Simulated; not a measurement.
# Br6K2Ti, a composed functional: a self-consistent calculation at fixed positions

Program: an electronic-structure code (development build), plane waves with its own PAW datasets. The cell is a known structure type with other elements put in, then strained and with its atoms displaced. It was generated, and needn't be a real material.

## Input

Lengths are in Å, energies in eV and positions fractional. Keys for the starting density, mixing and convergence are left out.

```yaml
crystal:
  lattice:
    - [0.09739, 4.988823, 5.214903]
    - [5.15209, 0.006779, 5.305514]
    - [5.219549, 5.146894, -0.06068]
  atoms:
    - { symbol: Br, position: [0.758451, 0.218073, 0.257056] }
    - { symbol: Br, position: [0.251743, 0.793578, 0.228872] }
    - { symbol: Br, position: [0.200171, 0.808136, 0.759171] }
    - { symbol: Br, position: [0.754, 0.190647, 0.788138] }
    - { symbol: Br, position: [0.22221, 0.232807, 0.759473] }
    - { symbol: Br, position: [0.733103, 0.769845, 0.253196] }
    - { symbol: K, position: [0.274819, 0.230557, 0.272659] }
    - { symbol: K, position: [0.753154, 0.741051, 0.763699] }
    - { symbol: Ti, position: [0.04284, 0.946804, 0.016174] }
kpoints:
  mp_grid: { grid: [2, 2, 2], shift: [0, 0, 0] }
magnetization:
  spin_polarized: false
scf:
  occupations: { method: fermi_dirac }
hamiltonian:
  pseudopotentials: { kind: paw }
  xc: { preset: r2scan0, exx: 0.254 }
basis:
  ecutwfc: 500
```

## Result

The hybrid ran on the mesh above. Its free energy and density were then corrected to a 3×3×3 mesh, by adding the change that an r2SCAN run showed between the two meshes.

- Free energy: -22354.7472 eV per cell, -2483.8608 eV per atom (its zero depends on the PAW datasets)
- Valence electrons: 72
- k-points at the start of the run: 8
- Spin: not polarised

Electrons near each atom are the smooth valence density's integral over a sphere (radii in Å: Br 1.40, K 1.40, Ti 1.40). The spheres may overlap, only waves up to 11 Å⁻¹ are summed, and the values aren't ionic charges.

| Atom | Electrons |
|---|---|
| Br 1 | 6.13 |
| Br 2 | 6.28 |
| Br 3 | 6.36 |
| Br 4 | 6.16 |
| Br 5 | 6.16 |
| Br 6 | 6.13 |
| K 7 | 7.80 |
| K 8 | 7.79 |
| Ti 9 | 11.36 |

Long-wave Fourier components of the smooth valence density, as its integral over the cell times exp(-iG·r), in electrons:

| h k l | d, Å | Re | Im |
|---|---|---|---|
| 0 0 1 | 6.072 | 12.1 | -1.11 |
| 1 1 1 | 5.978 | 12.3 | -0.29 |
| 0 1 0 | 5.962 | 18.1 | 2.90 |
| 1 0 0 | 5.825 | 11.1 | -1.87 |
| 1 1 0 | 5.289 | 5.77 | 0.08 |
| 0 1 1 | 5.135 | 6.31 | 3.37 |
| 1 0 1 | 5.061 | 5.76 | 1.83 |
| 0 1 -1 | 3.711 | 11.9 | 4.69 |
| 1 2 1 | 3.696 | 11.8 | 2.30 |
| 1 0 -1 | 3.672 | 12.1 | -3.61 |
| 1 1 2 | 3.664 | 11.6 | -2.35 |
| 2 1 1 | 3.604 | 11.4 | -5.32 |
| 1 -1 0 | 3.547 | 11.6 | -6.41 |
| 1 1 -1 | 3.198 | 8.77 | 1.23 |

This state isn't known to be the ground state.
